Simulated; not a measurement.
# O6CoReSr2, r2SCAN: a self-consistent calculation at fixed positions

Program: an electronic-structure code (development build), plane waves with its own PAW datasets. The cell is a slab in vacuum. It was generated, and needn't be a real material.

## Input

Lengths are in Å, energies in eV and positions fractional. Keys for the starting density, mixing and convergence are left out.

```yaml
crystal:
  lattice:
    - [5.51623, 0.0, 0.0]
    - [2.504698, 4.88859, 0.0]
    - [0.0, 0.0, 15.613379]
  atoms:
    - { symbol: O, position: [0.965256, 0.974051, 0.242074] }
    - { symbol: O, position: [0.01357, 0.432347, 0.261945] }
    - { symbol: O, position: [0.644795, 0.578858, 0.109062] }
    - { symbol: O, position: [0.608185, 0.113756, 0.090493] }
    - { symbol: Co, position: [0.81179, 0.77478, 0.176113] }
    - { symbol: Re, position: [0.465422, 0.460871, 0.030424] }
    - { symbol: Sr, position: [0.473026, 0.437205, 0.248277] }
    - { symbol: Sr, position: [0.140197, 0.10213, 0.103748] }
    - { symbol: O, position: [0.148695, 0.612706, 0.1021] }
    - { symbol: O, position: [0.479327, 0.935002, 0.248752] }
kpoints:
  mp_grid: { grid: [4, 4, 1], shift: [0.0, 0.0, 0.0] }
magnetization:
  spin_polarized: false
scf:
  occupations: { method: fermi_dirac }
  lower_state_search: "off"
hamiltonian:
  pseudopotentials: { kind: paw }
  xc: r2scan
basis:
  ecutwfc: 500
```

## Result

- Free energy: -26527.9112 eV per cell, -2652.7911 eV per atom (its zero depends on the PAW datasets)
- Energy extrapolated to zero smearing: -26527.6968 eV per cell
- Valence electrons: 88
- k-points at the start of the run: 10
- Spin: not polarised

Electrons near each atom are the smooth valence density's integral over a sphere (radii in Å: O 0.95, Co 1.39, Re 1.40, Sr 1.40). The spheres may overlap, only waves up to 11 Å⁻¹ are summed, and the values aren't ionic charges.

| Atom | Electrons |
|---|---|
| O 1 | 5.46 |
| O 2 | 5.40 |
| O 3 | 5.71 |
| O 4 | 5.64 |
| Co 5 | 16.83 |
| Re 6 | 13.93 |
| Sr 7 | 7.95 |
| Sr 8 | 8.01 |
| O 9 | 5.68 |
| O 10 | 5.45 |

Long-wave Fourier components of the smooth valence density, as its integral over the cell times exp(-iG·r), in electrons:

| h k l | d, Å | Re | Im |
|---|---|---|---|
| 0 0 1 | 15.613 | 43.7 | -61.6 |
| 0 0 2 | 7.807 | -15.9 | -42.5 |
| 0 0 3 | 5.205 | -12.9 | -2.12 |
| 1 0 0 | 4.909 | -7.02 | 8.08 |
| 0 1 0 | 4.889 | -9.02 | 8.45 |
| 1 1 0 | 4.697 | -0.86 | 12.3 |
| 1 0 1 | 4.683 | 0.37 | 0.51 |
| 1 0 -1 | 4.683 | -18.1 | 4.12 |
| 0 1 1 | 4.665 | 1.50 | 3.34 |
| 0 1 -1 | 4.665 | -18.3 | 1.93 |
| 1 1 1 | 4.497 | 12.6 | 15.8 |
| 1 1 -1 | 4.497 | -1.90 | 0.00 |
| 1 0 2 | 4.156 | -4.10 | -8.96 |
| 1 0 -2 | 4.156 | -20.1 | -9.12 |

This state isn't known to be the ground state.
